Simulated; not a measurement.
# Bi8Mo2, a composed functional: a self-consistent calculation at fixed positions

Program: an electronic-structure code (development build), plane waves with its own PAW datasets. The cell is a known structure type with other elements put in, at an estimated volume. It was generated, and needn't be a real material.

## Input

Lengths are in Å, energies in eV and positions fractional. Keys for the starting density, mixing and convergence are left out.

```yaml
crystal:
  lattice:
    - [6.016132, 3.675311, 0.0]
    - [6.016132, -3.675311, 0.0]
    - [0.07083, 0.0, -6.243305]
  atoms:
    - { symbol: Bi, position: [0.25769, 0.99429, 0.6023] }
    - { symbol: Bi, position: [0.00571, 0.74231, 0.8977] }
    - { symbol: Bi, position: [0.74231, 0.00571, 0.3977] }
    - { symbol: Bi, position: [0.99429, 0.25769, 0.1023] }
    - { symbol: Bi, position: [0.49573, 0.27109, 0.92442] }
    - { symbol: Bi, position: [0.72891, 0.50427, 0.57558] }
    - { symbol: Bi, position: [0.50427, 0.72891, 0.07558] }
    - { symbol: Bi, position: [0.27109, 0.49573, 0.42442] }
    - { symbol: Mo, position: [0.3392, 0.6608, 0.75] }
    - { symbol: Mo, position: [0.6608, 0.3392, 0.25] }
kpoints:
  mp_grid: { grid: [3, 3, 3], shift: [0.0, 0.0, 0.5] }
magnetization:
  spin_polarized: false
scf:
  occupations: { method: fermi_dirac, width: 0.0138 }
  lower_state_search: "off"
hamiltonian:
  pseudopotentials: { kind: paw }
  xc: { exchange: r2scan, correlation: pbesol }
basis:
  ecutwfc: 500
```

## Result

- Free energy: -109344.4292 eV per cell, -10934.4429 eV per atom (its zero depends on the PAW datasets)
- Energy extrapolated to zero smearing: -109344.4257 eV per cell
- Valence electrons: 148
- k-points at the start of the run: 10
- Spin: not polarised

Electrons near each atom are the smooth valence density's integral over a sphere (radii in Å: Bi 1.40, Mo 1.40). The spheres may overlap, only waves up to 11 Å⁻¹ are summed, and the values aren't ionic charges.

| Atom | Electrons |
|---|---|
| Bi 1 | 13.03 |
| Bi 2 | 13.03 |
| Bi 3 | 13.03 |
| Bi 4 | 13.03 |
| Bi 5 | 13.01 |
| Bi 6 | 13.01 |
| Bi 7 | 13.01 |
| Bi 8 | 13.01 |
| Mo 9 | 13.69 |
| Mo 10 | 13.69 |

Long-wave Fourier components of the smooth valence density, as its integral over the cell times exp(-iG·r), in electrons:

| h k l | d, Å | Re | Im |
|---|---|---|---|
| 0 1 0 | 6.273 | -17.5 | 0.00 |
| 1 0 0 | 6.273 | -17.5 | 0.00 |
| 1 1 0 | 6.016 | 28.5 | 0.00 |
| 0 1 1 | 4.438 | -23.3 | 0.00 |
| 1 0 1 | 4.438 | 23.3 | 0.00 |
| 0 1 -1 | 4.412 | 20.4 | 0.00 |
| 1 0 -1 | 4.412 | -20.4 | 0.00 |
| 1 -1 0 | 3.675 | -5.34 | 0.00 |
| 1 2 0 | 3.521 | -11.3 | 0.00 |
| 2 1 0 | 3.521 | -11.3 | 0.00 |
| 1 -1 1 | 3.167 | 20.1 | 0.00 |
| 1 -1 -1 | 3.167 | -20.1 | 0.00 |
| 0 2 0 | 3.136 | -6.70 | 0.00 |
| 2 0 0 | 3.136 | -6.70 | 0.00 |

This state isn't known to be the ground state.
